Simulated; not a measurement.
# IrHg2Na3N6, a composed functional: a self-consistent calculation at fixed positions

Program: an electronic-structure code (development build), plane waves with its own PAW datasets. The cell is a known structure type with other elements put in, then strained and with its atoms displaced. It was generated, and needn't be a real material.

## Input

Lengths are in Å, energies in eV and positions fractional. Keys for the starting density, mixing and convergence are left out.

```yaml
crystal:
  lattice:
    - [2.846065, 4.900245, 0.056651]
    - [2.72073, -4.827693, 0.028195]
    - [1.827993, 0.009314, -5.230892]
  atoms:
    - { symbol: Ir, position: [0.971137, 0.958884, 0.006889] }
    - { symbol: Hg, position: [0.68374, 0.335101, 0.938888] }
    - { symbol: Hg, position: [0.333565, 0.666699, 0.038997] }
    - { symbol: Na, position: [0.496792, 0.509448, 0.520503] }
    - { symbol: Na, position: [0.902184, 0.223226, 0.506543] }
    - { symbol: Na, position: [0.183956, 0.831904, 0.478042] }
    - { symbol: "N", position: [0.718354, 0.983713, 0.182531] }
    - { symbol: "N", position: [0.085569, 0.339199, 0.778366] }
    - { symbol: "N", position: [0.334339, 0.005204, 0.819094] }
    - { symbol: "N", position: [0.931806, 0.645207, 0.208441] }
    - { symbol: "N", position: [0.757164, 0.74078, 0.785143] }
    - { symbol: "N", position: [0.23185, 0.260657, 0.187398] }
kpoints:
  mp_grid: { grid: [4, 4, 4], shift: [0.5, 0.0, 0.5] }
magnetization:
  spin_polarized: false
scf:
  occupations: { method: methfessel_paxton, width: 0.0688 }
  lower_state_search: "off"
hamiltonian:
  pseudopotentials: { kind: paw }
  xc: { exchange: { rpw86: 0.44, rpbe: 0.56 }, correlation: pbe }
basis:
  ecutwfc: 420
```

## Result

- Free energy: -46473.3426 eV per cell, -3872.7786 eV per atom (its zero depends on the PAW datasets)
- Energy extrapolated to zero smearing: -46473.3428 eV per cell
- Valence electrons: 114
- k-points at the start of the run: 32
- Spin: not polarised

Electrons near each atom are the smooth valence density's integral over a sphere (radii in Å: Ir 1.40, Hg 1.40, Na 1.40, N 1.02). The spheres may overlap, only waves up to 11 Å⁻¹ are summed, and the values aren't ionic charges.

| Atom | Electrons |
|---|---|
| Ir 1 | 17.55 |
| Hg 2 | 18.87 |
| Hg 3 | 19.02 |
| Na 4 | 8.59 |
| Na 5 | 8.82 |
| Na 6 | 8.52 |
| N 7 | 5.17 |
| N 8 | 4.82 |
| N 9 | 4.87 |
| N 10 | 4.97 |
| N 11 | 4.87 |
| N 12 | 4.79 |

Long-wave Fourier components of the smooth valence density, as its integral over the cell times exp(-iG·r), in electrons:

| h k l | d, Å | Re | Im |
|---|---|---|---|
| 0 0 1 | 5.258 | 30.4 | 2.27 |
| 1 -1 0 | 4.863 | 0.55 | 2.18 |
| 1 0 0 | 4.694 | 5.37 | 0.46 |
| 0 1 0 | 4.591 | -3.05 | 2.95 |
| 1 0 1 | 4.115 | -8.73 | 0.90 |
| 0 1 1 | 4.059 | 10.5 | 1.26 |
| 1 -1 -1 | 3.579 | -8.13 | -0.15 |
| 1 -1 1 | 3.561 | 4.30 | -1.79 |
| 1 0 -1 | 3.100 | 3.30 | 7.11 |
| 0 1 -1 | 3.064 | -5.72 | 5.57 |
| 2 -1 0 | 2.796 | 12.7 | 4.11 |
| 1 -2 0 | 2.731 | 5.19 | -4.83 |
| 1 1 1 | 2.731 | 17.0 | 8.41 |
| 2 -1 1 | 2.654 | 32.8 | -2.49 |

This state isn't known to be the ground state.
